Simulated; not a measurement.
# Ba2P2Ag2, PBE: a self-consistent calculation at fixed positions

Program: an electronic-structure code (development build), plane waves with its own PAW datasets. The cell is a crystal's, with a point defect. It was generated, and needn't be a real material.

## Input

Lengths are in Å, energies in eV and positions fractional. Keys for the starting density, mixing and convergence are left out.

```yaml
crystal:
  lattice:
    - [2.212832, 3.870435, 0.016174]
    - [-2.263703, 3.899806, 0.040157]
    - [-0.047091, 0.063858, 8.854833]
  atoms:
    - { symbol: Ba, position: [0.981293, 0.086251, 0.009505] }
    - { symbol: Ba, position: [0.959118, 0.016909, 0.489411] }
    - { symbol: P, position: [0.332572, 0.400922, 0.270161] }
    - { symbol: Ag, position: [0.685867, 0.67615, 0.774183] }
    - { symbol: Ag, position: [0.389768, 0.269071, 0.755236] }
    - { symbol: P, position: [0.657913, 0.620005, 0.263534] }
kpoints:
  mp_grid: { grid: [5, 5, 2], shift: [0.5, 0.0, 0.5] }
magnetization:
  spin_polarized: false
scf:
  occupations: { method: fermi_dirac }
  lower_state_search: "off"
hamiltonian:
  pseudopotentials: { kind: paw }
  xc: pbe
basis:
  ecutwfc: 420
```

## Result

- Free energy: -28593.3756 eV per cell, -4765.5626 eV per atom (its zero depends on the PAW datasets)
- Energy extrapolated to zero smearing: -28593.3359 eV per cell
- Valence electrons: 68
- k-points at the start of the run: 25
- Spin: not polarised

Electrons near each atom are the smooth valence density's integral over a sphere (radii in Å: Ba 1.40, P 1.39, Ag 1.40). The spheres may overlap, only waves up to 11 Å⁻¹ are summed, and the values aren't ionic charges.

| Atom | Electrons |
|---|---|
| Ba 1 | 7.41 |
| Ba 2 | 7.42 |
| P 3 | 4.59 |
| Ag 4 | 18.30 |
| Ag 5 | 18.31 |
| P 6 | 4.60 |

Long-wave Fourier components of the smooth valence density, as the integral over the cell of the density times exp(-iG·r), in electrons:

| h k l | d, Å | Re | Im |
|---|---|---|---|
| 0 0 1 | 8.854 | 2.37 | 25.8 |
| 0 0 2 | 4.427 | -25.1 | 7.13 |
| 0 1 0 | 3.900 | -3.27 | -4.32 |
| 1 1 0 | 3.885 | -8.74 | -0.14 |
| 1 0 0 | 3.857 | -10.2 | 5.91 |
| 0 1 1 | 3.591 | 0.37 | -5.01 |
| 1 1 1 | 3.576 | -3.22 | -20.4 |
| 0 1 -1 | 3.548 | -2.81 | 4.31 |
| 1 1 -1 | 3.539 | -0.65 | 12.6 |
| 1 0 -1 | 3.538 | 2.94 | 15.4 |
| 1 0 1 | 3.533 | -4.57 | -13.0 |
| 0 0 3 | 2.951 | -5.76 | -21.9 |
| 0 1 2 | 2.951 | 12.8 | -2.74 |
| 1 1 2 | 2.941 | 22.8 | -5.09 |

This state isn't known to be the ground state.
